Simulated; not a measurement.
# Te2Ni, a composed functional: a self-consistent calculation at fixed positions

Program: an electronic-structure code (development build), plane waves with its own PAW datasets. The cell matches entry 1539163 of the Crystallography Open Database, at 0.975 times its volume per atom.

## Input

Lengths are in Å, energies in eV and positions fractional. Keys for the starting density, mixing and convergence are left out.

```yaml
crystal:
  lattice:
    - [3.83583165, 0.0, 0.0]
    - [-1.91791583, 3.32192539, 0.0]
    - [0.0, 0.0, 5.26249532]
  atoms:
    - { symbol: Te, position: [0.3333, 0.6667, 0.25] }
    - { symbol: Te, position: [0.6667, 0.3333, 0.75] }
    - { symbol: Ni, position: [0.0, 0.0, 0.0] }
kpoints:
  mp_grid: { grid: [5, 5, 4], shift: [0.0, 0.0, 0.0] }
magnetization:
  spin_polarized: false
scf:
  occupations: { method: fermi_dirac }
  lower_state_search: "off"
hamiltonian:
  pseudopotentials: { kind: paw }
  xc: { exchange: r2scan, correlation: pbesol }
basis:
  ecutwfc: 500
```

## Result

- Free energy: -19859.0371 eV per cell, -6619.6790 eV per atom (its zero depends on the PAW datasets)
- Energy extrapolated to zero smearing: -19859.0126 eV per cell
- Valence electrons: 50
- k-points at the start of the run: 33
- Spin: not polarised

Electrons near each atom are the smooth valence density's integral over a sphere (radii in Å: Te 1.40, Ni 1.38). The spheres may overlap, only waves up to 11 Å⁻¹ are summed, and the values aren't ionic charges.

| Atom | Electrons |
|---|---|
| Te 1 | 14.16 |
| Te 2 | 14.16 |
| Ni 3 | 17.88 |

Long-wave Fourier components of the smooth valence density, as its integral over the cell times exp(-iG·r), in electrons:

| h k l | d, Å | Re | Im |
|---|---|---|---|
| 0 0 1 | 5.263 | 16.3 | 0.00 |
| 1 -1 0 | 3.322 | 4.12 | 0.00 |
| 1 0 0 | 3.322 | 4.13 | 0.00 |
| 0 1 0 | 3.322 | 4.13 | 0.00 |
| 1 -1 1 | 2.809 | 28.5 | 0.00 |
| 1 -1 -1 | 2.809 | -2.11 | 0.00 |
| 1 0 1 | 2.809 | -2.11 | 0.00 |
| 1 0 -1 | 2.809 | 28.5 | 0.00 |
| 0 1 1 | 2.809 | 28.5 | 0.00 |
| 0 1 -1 | 2.809 | -2.11 | 0.00 |
| 0 0 2 | 2.631 | -3.85 | 0.00 |
| 1 -1 2 | 2.063 | 16.9 | 0.00 |
| 1 -1 -2 | 2.063 | 17.0 | 0.00 |
| 0 1 2 | 2.063 | 16.9 | 0.00 |

This state isn't known to be the ground state.
